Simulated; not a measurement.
# Cd3I, PBE: a self-consistent calculation at fixed positions

Program: an electronic-structure code (development build), plane waves with its own PAW datasets. The system is an isolated atom, molecule or cluster in a periodic box.

## Input

Lengths are in Å, energies in eV and positions fractional. Keys for the starting density, mixing and convergence are left out.

```yaml
crystal:
  lattice:
    - [12.395736, 0.0, 0.0]
    - [0.0, 11.235765, 0.0]
    - [0.0, 0.0, 13.100174]
  atoms:
    - { symbol: Cd, position: [0.364054882, 0.598360399, 0.655521523] }
    - { symbol: I, position: [0.403000701, 0.401639601, 0.521693333] }
    - { symbol: Cd, position: [0.38529903, 0.555759164, 0.344478477] }
    - { symbol: Cd, position: [0.635945118, 0.444060985, 0.531262812] }
kpoints:
  mp_grid: { grid: [1, 1, 1], shift: [0.0, 0.0, 0.0] }
magnetization:
  spin_polarized: true
scf:
  occupations: { method: gaussian, width: 0.0144 }
hamiltonian:
  pseudopotentials: { kind: paw }
  xc: pbe
basis:
  ecutwfc: 420
```

## Result

- Free energy: -32273.4960 eV per cell, -8068.3740 eV per atom (its zero depends on the PAW datasets)
- Energy extrapolated to zero smearing: -32273.4920 eV per cell
- Valence electrons: 77
- k-points at the start of the run: 1
- Spin: collinear
- Total spin moment of the cell: about -1.0 μB

Electrons near each atom are the smooth valence density's integral over a sphere (radii in Å: Cd 1.40, I 1.40). The spheres may overlap, only waves up to 11 Å⁻¹ are summed, and the values aren't ionic charges. The spin moments are the program's own, from other spheres that don't overlap.

| Atom | Electrons | Spin moment, μB |
|---|---|---|
| Cd 1 | 18.60 | -0.12 |
| I 2 | 15.11 | -0.14 |
| Cd 3 | 18.61 | -0.10 |
| Cd 4 | 18.61 | -0.09 |

Long-wave Fourier components of the smooth valence density, as its integral over the cell times exp(-iG·r), in electrons:

| h k l | d, Å | Re | Im |
|---|---|---|---|
| 0 0 1 | 13.100 | -57.2 | 6.04 |
| 1 0 0 | 12.396 | -53.5 | -22.2 |
| 0 1 0 | 11.236 | -65.2 | 1.74 |
| 1 0 1 | 9.004 | 39.9 | 7.25 |
| 1 0 -1 | 9.004 | 40.1 | 12.7 |
| 0 1 1 | 8.529 | 47.4 | 2.52 |
| 0 1 -1 | 8.529 | 49.7 | 9.00 |
| 1 1 0 | 8.325 | 57.5 | 16.9 |
| 1 -1 0 | 8.325 | 33.2 | 17.5 |
| 1 1 1 | 7.026 | -38.6 | -7.21 |
| 1 1 -1 | 7.026 | -42.0 | -16.0 |
| 1 -1 1 | 7.026 | -25.8 | -4.66 |
| 1 -1 -1 | 7.026 | -29.1 | 0.25 |
| 0 0 2 | 6.550 | 17.6 | -11.0 |

This state isn't known to be the ground state.
